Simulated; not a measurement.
# Yb4Rh4Al4, PBE: a self-consistent calculation at fixed positions

Program: an electronic-structure code (development build), plane waves with its own PAW datasets. The cell is strained, with displaced atoms. It was generated, and needn't be a real material.

## Input

Lengths are in Å, energies in eV and positions fractional. Keys for the starting density, mixing and convergence are left out.

```yaml
crystal:
  lattice:
    - [6.666328, -0.025606, -0.003024]
    - [-0.015627, 4.076832, -0.004356]
    - [-0.00353, -0.008333, 7.728661]
  atoms:
    - { symbol: Yb, position: [0.038918, 0.274085, 0.678545] }
    - { symbol: Yb, position: [0.454408, 0.740873, 0.175779] }
    - { symbol: Yb, position: [0.540115, 0.295005, 0.837536] }
    - { symbol: Yb, position: [0.962601, 0.765425, 0.335779] }
    - { symbol: Rh, position: [0.269996, 0.217931, 0.39828] }
    - { symbol: Rh, position: [0.221325, 0.751872, 0.885826] }
    - { symbol: Rh, position: [0.779408, 0.247684, 0.122005] }
    - { symbol: Rh, position: [0.729706, 0.695331, 0.599174] }
    - { symbol: Al, position: [0.149793, 0.268808, 0.075432] }
    - { symbol: Al, position: [0.34789, 0.760919, 0.560839] }
    - { symbol: Al, position: [0.630926, 0.209077, 0.463882] }
    - { symbol: Al, position: [0.889762, 0.751004, 0.958914] }
kpoints:
  mp_grid: { grid: [3, 5, 3], shift: [0.5, 0.5, 0.0] }
magnetization:
  spin_polarized: false
scf:
  occupations: { method: fermi_dirac }
  lower_state_search: "off"
hamiltonian:
  pseudopotentials: { kind: paw }
  xc: pbe
basis:
  ecutwfc: 420
```

## Result

- Free energy: -82949.2940 eV per cell, -6912.4412 eV per atom (its zero depends on the PAW datasets)
- Energy extrapolated to zero smearing: -82949.0410 eV per cell
- Valence electrons: 176
- k-points at the start of the run: 23
- Spin: not polarised

Electrons near each atom are the smooth valence density's integral over a sphere (radii in Å: Yb 1.40, Rh 1.40, Al 1.40). The spheres may overlap, only waves up to 11 Å⁻¹ are summed, and the values aren't ionic charges.

| Atom | Electrons |
|---|---|
| Yb 1 | 22.28 |
| Yb 2 | 22.23 |
| Yb 3 | 22.22 |
| Yb 4 | 22.31 |
| Rh 5 | 16.64 |
| Rh 6 | 16.63 |
| Rh 7 | 16.51 |
| Rh 8 | 16.61 |
| Al 9 | 2.46 |
| Al 10 | 2.53 |
| Al 11 | 2.58 |
| Al 12 | 2.55 |

Long-wave Fourier components of the smooth valence density, as its integral over the cell times exp(-iG·r), in electrons:

| h k l | d, Å | Re | Im |
|---|---|---|---|
| 0 0 1 | 7.729 | -1.79 | -0.87 |
| 1 0 0 | 6.666 | 2.27 | -1.51 |
| 1 0 -1 | 5.050 | -28.3 | -2.03 |
| 1 0 1 | 5.046 | -25.8 | 0.14 |
| 0 1 0 | 4.077 | -8.66 | 0.41 |
| 0 0 2 | 3.864 | -26.5 | 2.84 |
| 0 1 -1 | 3.609 | -32.5 | 9.62 |
| 0 1 1 | 3.603 | 29.2 | -13.0 |
| 1 -1 0 | 3.490 | 3.16 | -6.02 |
| 1 1 0 | 3.466 | 6.58 | -6.19 |
| 1 0 -2 | 3.345 | -30.3 | 1.01 |
| 1 0 2 | 3.342 | 27.3 | 1.09 |
| 2 0 0 | 3.333 | 15.9 | 0.77 |
| 1 -1 1 | 3.182 | -34.3 | 5.10 |

This state isn't known to be the ground state.
